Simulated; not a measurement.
# HgCdO2, PBE: a self-consistent calculation at fixed positions

Program: an electronic-structure code (development build), plane waves with its own PAW datasets. The cell is a crystal's, with a point defect. It was generated, and needn't be a real material.

## Input

Lengths are in Å, energies in eV and positions fractional. Keys for the starting density, mixing and convergence are left out.

```yaml
crystal:
  lattice:
    - [2.940579, 1.738029, 0.00986]
    - [2.926947, -1.714599, 0.029232]
    - [0.089076, 0.033477, -5.777047]
  atoms:
    - { symbol: Hg, position: [0.961124, 0.038011, 0.985164] }
    - { symbol: Cd, position: [0.536934, 0.478187, 0.518497] }
    - { symbol: O, position: [0.326003, 0.351919, 0.225419] }
    - { symbol: O, position: [0.678808, 0.605555, 0.791326] }
kpoints:
  mp_grid: { grid: [6, 6, 3], shift: [0.5, 0.5, 0.0] }
magnetization:
  spin_polarized: false
scf:
  occupations: { method: fermi_dirac }
  lower_state_search: "off"
hamiltonian:
  pseudopotentials: { kind: paw }
  xc: pbe
basis:
  ecutwfc: 420
```

## Result

- Free energy: -23198.1296 eV per cell, -5799.5324 eV per atom (its zero depends on the PAW datasets)
- Energy extrapolated to zero smearing: -23198.1255 eV per cell
- Valence electrons: 52
- k-points at the start of the run: 54
- Spin: not polarised

Electrons near each atom are the smooth valence density's integral over a sphere (radii in Å: Hg 1.40, Cd 1.40, O 0.95). The spheres may overlap, only waves up to 11 Å⁻¹ are summed, and the values aren't ionic charges.

| Atom | Electrons |
|---|---|
| Hg 1 | 18.65 |
| Cd 2 | 19.42 |
| O 3 | 5.57 |
| O 4 | 5.80 |

Long-wave Fourier components of the smooth valence density, as its integral over the cell times exp(-iG·r), in electrons:

| h k l | d, Å | Re | Im |
|---|---|---|---|
| 0 0 1 | 5.777 | 2.09 | 3.47 |
| 1 0 0 | 2.986 | -4.91 | 6.14 |
| 0 1 0 | 2.965 | -7.30 | -5.55 |
| 1 1 0 | 2.934 | 22.5 | -1.52 |
| 0 0 2 | 2.889 | 16.6 | 0.09 |
| 1 0 1 | 2.668 | 14.3 | 0.04 |
| 0 1 -1 | 2.644 | 26.9 | 0.29 |
| 1 0 -1 | 2.637 | 29.5 | 0.50 |
| 0 1 1 | 2.632 | 16.4 | -1.89 |
| 1 1 1 | 2.625 | 6.04 | 4.11 |
| 1 1 -1 | 2.607 | -8.96 | -2.59 |
| 1 0 2 | 2.091 | -0.83 | 7.85 |
| 0 1 -2 | 2.075 | 4.22 | -5.66 |
| 1 1 2 | 2.067 | 21.6 | -1.46 |

This state isn't known to be the ground state.
